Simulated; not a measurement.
# TmTa, PBE: a self-consistent calculation at fixed positions

Program: an electronic-structure code (development build), plane waves with its own PAW datasets. The cell is a known structure type with other elements put in, then strained and with its atoms displaced. It was generated, and needn't be a real material.

## Input

Lengths are in Å, energies in eV and positions fractional. Keys for the starting density, mixing and convergence are left out.

```yaml
crystal:
  lattice:
    - [3.660515, -0.013874, 0.037862]
    - [-0.013874, 3.637566, -0.060084]
    - [0.037862, -0.060084, 3.679225]
  atoms:
    - { symbol: Tm, position: [0.979764, 0.965962, 0.071828] }
    - { symbol: Ta, position: [0.521621, 0.472069, 0.532847] }
kpoints:
  mp_grid: { grid: [5, 5, 5], shift: [0.5, 0.5, 0.5] }
magnetization:
  spin_polarized: false
scf:
  occupations: { method: fermi_dirac }
  lower_state_search: "off"
hamiltonian:
  pseudopotentials: { kind: paw }
  xc: pbe
basis:
  ecutwfc: 420
```

## Result

- Free energy: -22842.0098 eV per cell, -11421.0049 eV per atom (its zero depends on the PAW datasets)
- Energy extrapolated to zero smearing: -22841.8497 eV per cell
- Valence electrons: 36
- k-points at the start of the run: 63
- Spin: not polarised

Electrons near each atom are the smooth valence density's integral over a sphere (radii in Å: Tm 1.40, Ta 1.40). The spheres may overlap, only waves up to 11 Å⁻¹ are summed, and the values aren't ionic charges.

| Atom | Electrons |
|---|---|
| Tm 1 | 21.00 |
| Ta 2 | 10.96 |

Long-wave Fourier components of the smooth valence density, as its integral over the cell times exp(-iG·r), in electrons:

| h k l | d, Å | Re | Im |
|---|---|---|---|
| 0 0 1 | 3.677 | 7.89 | -6.01 |
| 1 0 0 | 3.660 | 9.40 | 3.32 |
| 0 1 0 | 3.636 | 9.20 | 2.31 |
| 0 1 -1 | 2.629 | 16.4 | 11.0 |
| 1 0 1 | 2.621 | 18.8 | -6.42 |
| 1 -1 0 | 2.589 | 19.3 | -2.87 |
| 1 1 0 | 2.570 | 18.7 | 4.97 |
| 1 0 -1 | 2.568 | 17.2 | 8.16 |
| 0 1 1 | 2.544 | 18.9 | -3.49 |
| 1 -1 1 | 2.155 | 7.24 | -4.41 |
| 1 1 -1 | 2.115 | 4.89 | 7.76 |
| 1 1 1 | 2.098 | 8.36 | -0.71 |
| 1 -1 -1 | 2.080 | 7.58 | 4.67 |
| 0 0 2 | 1.839 | 9.30 | -9.55 |

This state isn't known to be the ground state.
